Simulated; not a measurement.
# K4Ni2P4, PBE: a self-consistent calculation at fixed positions

Program: an electronic-structure code (development build), plane waves with its own PAW datasets. The cell is strained, with displaced atoms. It was generated, and needn't be a real material.

## Input

Lengths are in Å, energies in eV and positions fractional. Keys for the starting density, mixing and convergence are left out.

```yaml
crystal:
  lattice:
    - [6.278013, -0.124586, 0.037454]
    - [3.271226, -6.895861, 0.111224]
    - [-0.032876, 0.076502, -5.511106]
  atoms:
    - { symbol: K, position: [0.766649, 0.441733, 0.764786] }
    - { symbol: K, position: [0.224845, 0.580241, 0.242567] }
    - { symbol: K, position: [0.414005, 0.165682, 0.743423] }
    - { symbol: K, position: [0.588432, 0.817768, 0.251952] }
    - { symbol: Ni, position: [0.990303, 0.012092, 0.009017] }
    - { symbol: Ni, position: [0.986835, 0.0066, 0.507857] }
    - { symbol: P, position: [0.266702, 0.789336, 0.757563] }
    - { symbol: P, position: [0.725184, 0.210399, 0.248375] }
    - { symbol: P, position: [0.066843, 0.214377, 0.281739] }
    - { symbol: P, position: [0.913882, 0.78505, 0.760429] }
kpoints:
  mp_grid: { grid: [3, 3, 3], shift: [0.5, 0.0, 0.0] }
magnetization:
  spin_polarized: false
scf:
  occupations: { method: fermi_dirac }
  lower_state_search: "off"
hamiltonian:
  pseudopotentials: { kind: paw }
  xc: pbe
basis:
  ecutwfc: 420
```

## Result

- Free energy: -20857.7265 eV per cell, -2085.7727 eV per atom (its zero depends on the PAW datasets)
- Energy extrapolated to zero smearing: -20857.7042 eV per cell
- Valence electrons: 92
- k-points at the start of the run: 14
- Spin: not polarised

Electrons near each atom are the smooth valence density's integral over a sphere (radii in Å: K 1.40, Ni 1.38, P 1.39). The spheres may overlap, only waves up to 11 Å⁻¹ are summed, and the values aren't ionic charges.

| Atom | Electrons |
|---|---|
| K 1 | 7.89 |
| K 2 | 7.89 |
| K 3 | 7.86 |
| K 4 | 7.86 |
| Ni 5 | 18.02 |
| Ni 6 | 17.92 |
| P 7 | 4.70 |
| P 8 | 4.92 |
| P 9 | 4.71 |
| P 10 | 4.59 |

Long-wave Fourier components of the smooth valence density, as its integral over the cell times exp(-iG·r), in electrons:

| h k l | d, Å | Re | Im |
|---|---|---|---|
| 0 1 0 | 6.828 | 30.9 | -0.64 |
| 1 1 0 | 5.787 | 30.3 | -0.24 |
| 1 0 0 | 5.619 | 28.2 | 2.90 |
| 0 0 1 | 5.509 | 0.31 | -0.07 |
| 0 1 -1 | 4.345 | -5.86 | 0.36 |
| 0 1 1 | 4.232 | 3.83 | 0.58 |
| 1 1 -1 | 4.034 | -1.34 | 0.70 |
| 1 1 1 | 3.948 | 2.90 | -1.74 |
| 1 0 1 | 3.936 | -2.86 | -0.20 |
| 1 0 -1 | 3.932 | 2.92 | 0.74 |
| 1 2 0 | 3.755 | 20.3 | -0.67 |
| 1 -1 0 | 3.618 | 22.0 | 3.27 |
| 0 2 0 | 3.414 | 21.1 | -5.10 |
| 1 2 -1 | 3.145 | 20.9 | -0.77 |

This state isn't known to be the ground state.
